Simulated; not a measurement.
# TbSi6Nb6O8Ag4Ge4, PBE: a self-consistent calculation at fixed positions

Program: an electronic-structure code (development build), plane waves with its own PAW datasets. The cell is a stack of two films. It was generated, and needn't be a real material.

## Input

Lengths are in Å, energies in eV and positions fractional. Keys for the starting density, mixing and convergence are left out.

```yaml
crystal:
  lattice:
    - [5.362502, -0.111235, -0.01821]
    - [-0.163028, 8.025465, 0.077283]
    - [-0.034268, 0.099229, 9.767679]
  atoms:
    - { symbol: Tb, position: [0.010144, 0.316432, 0.416418], spin: 6.0 }
    - { symbol: Si, position: [0.962134, 0.837275, 0.069345] }
    - { symbol: Si, position: [0.458566, 0.839636, 0.244442] }
    - { symbol: Si, position: [0.951715, 0.337561, 0.064734] }
    - { symbol: Si, position: [0.480403, 0.310464, 0.201781] }
    - { symbol: Si, position: [0.000848, 0.64355, 0.390734] }
    - { symbol: Si, position: [0.9719, 0.978701, 0.396151] }
    - { symbol: Nb, position: [0.492162, 0.556384, 0.412427], spin: 1.0 }
    - { symbol: Nb, position: [0.218754, 0.556476, 0.160463], spin: 1.0 }
    - { symbol: Nb, position: [0.691277, 0.596364, 0.147797], spin: 1.0 }
    - { symbol: Nb, position: [0.220474, 0.050853, 0.173962], spin: 1.0 }
    - { symbol: Nb, position: [0.412174, 0.075288, 0.416343], spin: 1.0 }
    - { symbol: Nb, position: [0.722051, 0.087399, 0.168956], spin: 1.0 }
    - { symbol: O, position: [0.030234, 0.176039, 0.633021] }
    - { symbol: O, position: [0.803557, 0.855879, 0.867727] }
    - { symbol: O, position: [0.308279, 0.65889, 0.88353] }
    - { symbol: O, position: [0.567491, 0.341339, 0.639746] }
    - { symbol: O, position: [0.967289, 0.554924, 0.553117] }
    - { symbol: O, position: [0.880581, 0.410548, 0.822191] }
    - { symbol: O, position: [0.362908, 0.041396, 0.827283] }
    - { symbol: O, position: [0.46402, 0.918039, 0.584544] }
    - { symbol: Ag, position: [0.971503, 0.130171, 0.920232] }
    - { symbol: Ag, position: [0.91408, 0.870388, 0.672461] }
    - { symbol: Ag, position: [0.362562, 0.649942, 0.679371] }
    - { symbol: Ag, position: [0.514476, 0.378885, 0.89375] }
    - { symbol: Ge, position: [0.998154, 0.615748, 0.924687] }
    - { symbol: Ge, position: [0.836079, 0.370801, 0.68329] }
    - { symbol: Ge, position: [0.388153, 0.140784, 0.641233] }
    - { symbol: Ge, position: [0.43427, 0.847951, 0.930189] }
kpoints:
  mp_grid: { grid: [4, 3, 2], shift: [0.0, 0.0, 0.5] }
magnetization:
  spin_polarized: true
scf:
  occupations: { method: gaussian, width: 0.2884 }
hamiltonian:
  pseudopotentials: { kind: paw }
  xc: pbe
basis:
  ecutwfc: 420
```

## Result

- Free energy: -93130.3320 eV per cell, -3211.3908 eV per atom (its zero depends on the PAW datasets)
- Energy extrapolated to zero smearing: -93129.9723 eV per cell
- Valence electrons: 301
- k-points at the start of the run: 12
- Spin: collinear

Electrons near each atom are the smooth valence density's integral over a sphere (radii in Å: Tb 1.40, Si 1.40, Nb 1.40, O 0.95, Ag 1.40, Ge 1.40). The spheres may overlap, only waves up to 11 Å⁻¹ are summed, and the values aren't ionic charges. The spin moments are the program's own, from other spheres that don't overlap.

| Atom | Electrons | Spin moment, μB |
|---|---|---|
| Tb 1 | 17.03 | 5.77 |
| Si 2 | 3.88 | 0.00 |
| Si 3 | 3.92 | 0.00 |
| Si 4 | 3.92 | 0.00 |
| Si 5 | 3.94 | 0.00 |
| Si 6 | 4.01 | 0.00 |
| Si 7 | 3.48 | 0.00 |
| Nb 8 | 11.30 | -0.08 |
| Nb 9 | 11.83 | -0.01 |
| Nb 10 | 11.76 | 0.00 |
| Nb 11 | 12.05 | 0.00 |
| Nb 12 | 11.88 | -0.02 |
| Nb 13 | 11.88 | -0.01 |
| O 14 | 5.66 | 0.01 |
| O 15 | 5.65 | 0.00 |
| O 16 | 5.94 | 0.00 |
| O 17 | 6.05 | 0.00 |
| O 18 | 5.74 | 0.00 |
| O 19 | 6.24 | 0.00 |
| O 20 | 5.64 | 0.00 |
| O 21 | 5.62 | 0.00 |
| Ag 22 | 18.29 | 0.00 |
| Ag 23 | 18.07 | 0.00 |
| Ag 24 | 18.16 | 0.00 |
| Ag 25 | 18.11 | 0.00 |
| Ge 26 | 13.92 | 0.00 |
| Ge 27 | 16.84 | 0.00 |
| Ge 28 | 14.01 | 0.00 |
| Ge 29 | 13.83 | 0.00 |

Long-wave Fourier components of the smooth valence density, as its integral over the cell times exp(-iG·r), in electrons:

| h k l | d, Å | Re | Im |
|---|---|---|---|
| 0 0 1 | 9.766 | 10.4 | 41.8 |
| 0 1 0 | 8.019 | -6.83 | -12.0 |
| 0 1 1 | 6.258 | -5.21 | 12.6 |
| 0 1 -1 | 6.139 | 6.80 | 14.9 |
| 1 0 0 | 5.359 | 1.99 | -7.81 |
| 0 0 2 | 4.883 | -4.94 | -2.63 |
| 1 0 -1 | 4.711 | 8.45 | 5.36 |
| 1 0 1 | 4.686 | -1.81 | 9.47 |
| 1 -1 0 | 4.542 | -10.0 | 3.15 |
| 1 1 0 | 4.374 | 12.6 | -20.3 |
| 0 1 2 | 4.207 | 8.65 | -13.9 |
| 1 -1 -1 | 4.145 | -6.41 | 4.79 |
| 0 1 -2 | 4.135 | -13.4 | 5.07 |
| 1 -1 1 | 4.093 | 12.9 | -2.65 |

This state isn't known to be the ground state. An open f shell has many self-consistent states, and a run often ends in a higher one.
